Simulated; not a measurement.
# Ag5Ba2LaS6, a composed functional: a self-consistent calculation at fixed positions

Program: an electronic-structure code (development build), plane waves with its own PAW datasets. The cell is strained, with displaced atoms. It was generated, and needn't be a real material.

## Input

Lengths are in Å, energies in eV and positions fractional. Keys for the starting density, mixing and convergence are left out.

```yaml
crystal:
  lattice:
    - [0.035537, 4.17144, -0.010805]
    - [7.073428, -2.02728, -0.064089]
    - [1.070359, 0.036448, -11.285525]
  atoms:
    - { symbol: Ag, position: [0.014337, 0.058103, 0.753957] }
    - { symbol: Ag, position: [0.970285, 0.952714, 0.247084] }
    - { symbol: Ag, position: [0.983417, 0.012742, 0.994838] }
    - { symbol: Ba, position: [0.241238, 0.520863, 0.303417] }
    - { symbol: Ba, position: [0.787832, 0.459473, 0.705047] }
    - { symbol: La, position: [0.500385, 0.004911, 0.488376] }
    - { symbol: S, position: [0.170908, 0.346944, 0.897946] }
    - { symbol: S, position: [0.839664, 0.674879, 0.093601] }
    - { symbol: S, position: [0.114898, 0.272689, 0.544617] }
    - { symbol: S, position: [0.870997, 0.732621, 0.44019] }
    - { symbol: Ag, position: [0.364402, 0.686018, 0.980064] }
    - { symbol: Ag, position: [0.700375, 0.288967, 0.052939] }
    - { symbol: S, position: [0.41834, 0.815496, 0.743436] }
    - { symbol: S, position: [0.597484, 0.168345, 0.262864] }
kpoints:
  mp_grid: { grid: [5, 3, 2], shift: [0.5, 0.5, 0.5] }
magnetization:
  spin_polarized: false
scf:
  occupations: { method: fermi_dirac, width: 0.0173 }
  lower_state_search: "off"
hamiltonian:
  pseudopotentials: { kind: paw }
  xc: { exchange: rpw86, correlation: vwn5 }
basis:
  ecutwfc: 420
```

## Result

- Free energy: -62579.2853 eV per cell, -4469.9489 eV per atom (its zero depends on the PAW datasets)
- Energy extrapolated to zero smearing: -62579.2853 eV per cell
- Valence electrons: 162
- k-points at the start of the run: 15
- Spin: not polarised

Electrons near each atom are the smooth valence density's integral over a sphere (radii in Å: Ag 1.40, Ba 1.40, La 1.40, S 1.32). The spheres may overlap, only waves up to 11 Å⁻¹ are summed, and the values aren't ionic charges.

| Atom | Electrons |
|---|---|
| Ag 1 | 18.03 |
| Ag 2 | 18.10 |
| Ag 3 | 18.09 |
| Ba 4 | 7.38 |
| Ba 5 | 7.40 |
| La 6 | 8.20 |
| S 7 | 5.43 |
| S 8 | 5.48 |
| S 9 | 5.48 |
| S 10 | 5.48 |
| Ag 11 | 18.12 |
| Ag 12 | 18.06 |
| S 13 | 5.33 |
| S 14 | 5.51 |

Long-wave Fourier components of the smooth valence density, as the integral over the cell of the density times exp(-iG·r), in electrons:

| h k l | d, Å | Re | Im |
|---|---|---|---|
| 0 0 1 | 11.274 | 37.0 | -3.90 |
| 0 1 0 | 7.052 | 30.7 | -3.92 |
| 0 1 1 | 6.280 | 5.65 | -1.06 |
| 0 1 -1 | 5.717 | -5.22 | 0.39 |
| 0 0 2 | 5.637 | 10.3 | -1.82 |
| 0 1 2 | 4.646 | -24.2 | 4.03 |
| 0 1 -2 | 4.196 | -2.57 | -0.17 |
| 1 0 0 | 4.018 | 28.6 | 6.30 |
| 1 -1 0 | 3.982 | 17.1 | 12.2 |
| 1 0 1 | 3.826 | 14.9 | 5.55 |
| 1 -1 -1 | 3.784 | 13.2 | 5.65 |
| 0 0 3 | 3.758 | 31.4 | -8.16 |
| 1 0 -1 | 3.744 | -5.31 | 1.99 |
| 1 -1 1 | 3.726 | -8.25 | 10.1 |

This state isn't known to be the ground state.
